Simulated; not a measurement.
# Ag3Co3Te6, PBE: a self-consistent calculation at fixed positions

Program: an electronic-structure code (development build), plane waves with its own PAW datasets. The cell is a known structure type with other elements put in, at an estimated volume. It was generated, and needn't be a real material.

## Input

Lengths are in Å, energies in eV and positions fractional. Keys for the starting density, mixing and convergence are left out.

```yaml
crystal:
  lattice:
    - [2.083384, 3.608525, 0.0]
    - [-2.083384, 3.608525, 0.0]
    - [0.0, 0.0, 19.351037]
  atoms:
    - { symbol: Ag, position: [0.0, 0.0, 0.5] }
    - { symbol: Ag, position: [0.33333, 0.33334, 0.66667] }
    - { symbol: Ag, position: [0.66667, 0.66666, 0.33333] }
    - { symbol: Co, position: [0.0, 0.0, 0.0] }
    - { symbol: Co, position: [0.33333, 0.33334, 0.163] }
    - { symbol: Co, position: [0.66667, 0.66666, 0.837] }
    - { symbol: Te, position: [0.0, 0.0, 0.25] }
    - { symbol: Te, position: [0.0, 0.0, 0.75] }
    - { symbol: Te, position: [0.33333, 0.33334, 0.417] }
    - { symbol: Te, position: [0.66667, 0.66666, 0.583] }
    - { symbol: Te, position: [0.33333, 0.33334, 0.917] }
    - { symbol: Te, position: [0.66667, 0.66666, 0.083] }
kpoints:
  mp_grid: { grid: [5, 5, 1], shift: [0.0, 0.0, 0.0] }
magnetization:
  spin_polarized: false
scf:
  occupations: { method: fermi_dirac }
  lower_state_search: "off"
hamiltonian:
  pseudopotentials: { kind: paw }
  xc: pbe
basis:
  ecutwfc: 420
```

## Result

- Free energy: -80026.4114 eV per cell, -6668.8676 eV per atom (its zero depends on the PAW datasets)
- Energy extrapolated to zero smearing: -80026.1299 eV per cell
- Valence electrons: 204
- k-points at the start of the run: 5
- Spin: not polarised

Electrons near each atom are the smooth valence density's integral over a sphere (radii in Å: Ag 1.40, Co 1.39, Te 1.40). The spheres may overlap, only waves up to 11 Å⁻¹ are summed, and the values aren't ionic charges.

| Atom | Electrons |
|---|---|
| Ag 1 | 18.02 |
| Ag 2 | 18.02 |
| Ag 3 | 18.02 |
| Co 4 | 16.12 |
| Co 5 | 16.12 |
| Co 6 | 16.12 |
| Te 7 | 14.01 |
| Te 8 | 14.01 |
| Te 9 | 14.08 |
| Te 10 | 14.08 |
| Te 11 | 13.97 |
| Te 12 | 13.97 |

Long-wave Fourier components of the smooth valence density, as its integral over the cell times exp(-iG·r), in electrons:

| h k l | d, Å | Re | Im |
|---|---|---|---|
| 0 0 1 | 19.351 | -3.20 | 0.00 |
| 0 0 2 | 9.675 | 1.54 | 0.00 |
| 0 0 3 | 6.450 | 1.48 | 0.00 |
| 0 0 4 | 4.838 | -1.94 | 0.00 |
| 0 0 5 | 3.870 | -4.11 | 0.00 |
| 0 1 1 | 3.547 | 0.47 | 0.00 |
| 0 1 -1 | 3.547 | -1.42 | 0.00 |
| 1 0 1 | 3.547 | 0.47 | 0.00 |
| 1 0 -1 | 3.547 | -1.42 | 0.00 |
| 1 1 1 | 3.547 | -1.42 | 0.00 |
| 1 1 -1 | 3.547 | 0.47 | 0.00 |
| 0 1 2 | 3.381 | -1.19 | 0.00 |
| 0 1 -2 | 3.381 | 19.0 | 0.00 |
| 1 0 2 | 3.381 | -1.19 | 0.00 |

This state isn't known to be the ground state.
